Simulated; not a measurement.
# DyCo5, r2SCAN: a self-consistent calculation at fixed positions

Program: an electronic-structure code (development build), plane waves with its own PAW datasets. The cell is a known structure type with other elements put in, then strained and with its atoms displaced. It was generated, and needn't be a real material.

## Input

Lengths are in Å, energies in eV and positions fractional. Keys for the starting density, mixing and convergence are left out.

```yaml
crystal:
  lattice:
    - [5.026335, -0.205702, -0.057651]
    - [-2.691311, 4.601386, 0.062071]
    - [-0.045688, 0.030423, 3.867184]
  atoms:
    - { symbol: Dy, position: [0.0107, 0.010907, 0.998446] }
    - { symbol: Co, position: [0.332362, 0.660848, 0.005537] }
    - { symbol: Co, position: [0.672418, 0.310973, 0.034115] }
    - { symbol: Co, position: [0.510512, 7.0e-06, 0.513002] }
    - { symbol: Co, position: [0.504405, 0.511216, 0.482864] }
    - { symbol: Co, position: [0.976474, 0.480974, 0.52345] }
kpoints:
  mp_grid: { grid: [4, 4, 5], shift: [0.5, 0.0, 0.5] }
magnetization:
  spin_polarized: false
scf:
  occupations: { method: fermi_dirac }
  lower_state_search: standard
hamiltonian:
  pseudopotentials: { kind: paw }
  xc: r2scan
basis:
  ecutwfc: 500
```

## Result

- Free energy: -36268.6227 eV per cell, -6044.7705 eV per atom (its zero depends on the PAW datasets)
- Energy extrapolated to zero smearing: -36268.3126 eV per cell
- Valence electrons: 105
- k-points at the start of the run: 40
- Spin: not polarised

Electrons near each atom are the smooth valence density's integral over a sphere (radii in Å: Dy 1.40, Co 1.39). The spheres may overlap, only waves up to 11 Å⁻¹ are summed, and the values aren't ionic charges.

| Atom | Electrons |
|---|---|
| Dy 1 | 17.84 |
| Co 2 | 16.82 |
| Co 3 | 16.89 |
| Co 4 | 16.83 |
| Co 5 | 16.75 |
| Co 6 | 16.91 |

Long-wave Fourier components of the smooth valence density, as its integral over the cell times exp(-iG·r), in electrons:

| h k l | d, Å | Re | Im |
|---|---|---|---|
| 1 -1 0 | 4.534 | -15.4 | 2.94 |
| 0 1 0 | 4.487 | -12.2 | -3.00 |
| 1 0 0 | 4.235 | -13.2 | 2.67 |
| 0 0 1 | 3.866 | 0.65 | -1.64 |
| 1 -1 -1 | 2.982 | 12.8 | 2.85 |
| 0 1 1 | 2.949 | 11.6 | 0.89 |
| 0 1 -1 | 2.909 | 15.1 | -2.87 |
| 1 -1 1 | 2.903 | 9.29 | -1.46 |
| 1 0 -1 | 2.873 | 11.2 | -7.53 |
| 1 0 1 | 2.838 | 14.4 | -0.16 |
| 1 -2 0 | 2.664 | 22.6 | -5.32 |
| 2 -1 0 | 2.507 | 21.9 | -7.08 |
| 1 1 0 | 2.483 | 22.2 | -3.15 |
| 2 -2 0 | 2.267 | 33.7 | 1.76 |

This state isn't known to be the ground state.
